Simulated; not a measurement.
# NaFeZr2F11, r2SCAN: a self-consistent calculation at fixed positions

Program: an electronic-structure code (development build), plane waves with its own PAW datasets. The cell is a known structure type with other elements put in, then strained and with its atoms displaced. It was generated, and needn't be a real material.

## Input

Lengths are in Å, energies in eV and positions fractional. Keys for the starting density, mixing and convergence are left out.

```yaml
crystal:
  lattice:
    - [4.408576, 3.36005, -0.084163]
    - [4.3676, -3.304825, -0.094487]
    - [3.435467, 0.010139, -6.796749]
  atoms:
    - { symbol: Na, position: [0.001807, 0.002704, 0.993327] }
    - { symbol: Fe, position: [0.996457, 0.00432, 0.508766] }
    - { symbol: Zr, position: [0.486187, 0.502321, 0.769075] }
    - { symbol: Zr, position: [0.516202, 0.486784, 0.222149] }
    - { symbol: F, position: [0.495077, 0.503703, 0.508681] }
    - { symbol: F, position: [0.344294, 0.654021, 0.999474] }
    - { symbol: F, position: [0.654088, 0.34147, 0.999268] }
    - { symbol: F, position: [0.262213, 0.264049, 0.351447] }
    - { symbol: F, position: [0.742828, 0.745188, 0.656457] }
    - { symbol: F, position: [0.275282, 0.257537, 0.882268] }
    - { symbol: F, position: [0.725695, 0.738663, 0.102165] }
    - { symbol: F, position: [0.219563, 0.809535, 0.692717] }
    - { symbol: F, position: [0.197022, 0.76651, 0.31048] }
    - { symbol: F, position: [0.786355, 0.19899, 0.310362] }
    - { symbol: F, position: [0.800286, 0.210074, 0.700366] }
kpoints:
  mp_grid: { grid: [4, 4, 3], shift: [0.0, 0.0, 0.0] }
magnetization:
  spin_polarized: false
scf:
  occupations: { method: gaussian, width: 0.0256 }
  lower_state_search: "off"
hamiltonian:
  pseudopotentials: { kind: paw }
  xc: r2scan
basis:
  ecutwfc: 500
```

## Result

- Free energy: -23289.5448 eV per cell, -1552.6363 eV per atom (its zero depends on the PAW datasets)
- Energy extrapolated to zero smearing: -23289.5448 eV per cell
- Valence electrons: 126
- k-points at the start of the run: 26
- Spin: not polarised

Electrons near each atom are the smooth valence density's integral over a sphere (radii in Å: Na 1.40, Fe 1.40, Zr 1.40, F 0.96). The spheres may overlap, only waves up to 11 Å⁻¹ are summed, and the values aren't ionic charges.

| Atom | Electrons |
|---|---|
| Na 1 | 8.49 |
| Fe 2 | 15.58 |
| Zr 3 | 11.20 |
| Zr 4 | 11.26 |
| F 5 | 6.84 |
| F 6 | 6.87 |
| F 7 | 6.89 |
| F 8 | 6.85 |
| F 9 | 6.81 |
| F 10 | 6.89 |
| F 11 | 6.87 |
| F 12 | 6.80 |
| F 13 | 6.76 |
| F 14 | 6.80 |
| F 15 | 6.78 |

Long-wave Fourier components of the smooth valence density, as its integral over the cell times exp(-iG·r), in electrons:

| h k l | d, Å | Re | Im |
|---|---|---|---|
| 0 0 1 | 6.725 | -3.63 | 2.55 |
| 1 0 0 | 5.085 | -5.52 | 0.11 |
| 0 1 0 | 5.022 | -4.28 | -0.91 |
| 1 0 1 | 4.826 | -13.3 | 1.17 |
| 0 1 1 | 4.789 | -13.9 | 2.41 |
| 1 1 1 | 4.357 | -5.91 | 0.34 |
| 1 1 0 | 3.876 | 53.0 | 1.29 |
| 1 0 -1 | 3.566 | -10.3 | 0.36 |
| 0 1 -1 | 3.538 | -7.85 | -1.80 |
| 1 1 2 | 3.471 | 1.99 | -2.59 |
| 0 0 2 | 3.363 | 4.48 | -0.81 |
| 1 -1 0 | 3.332 | 36.1 | 1.01 |
| 1 0 2 | 3.307 | 35.7 | 0.86 |
| 0 1 2 | 3.301 | 36.2 | 0.66 |

This state isn't known to be the ground state.
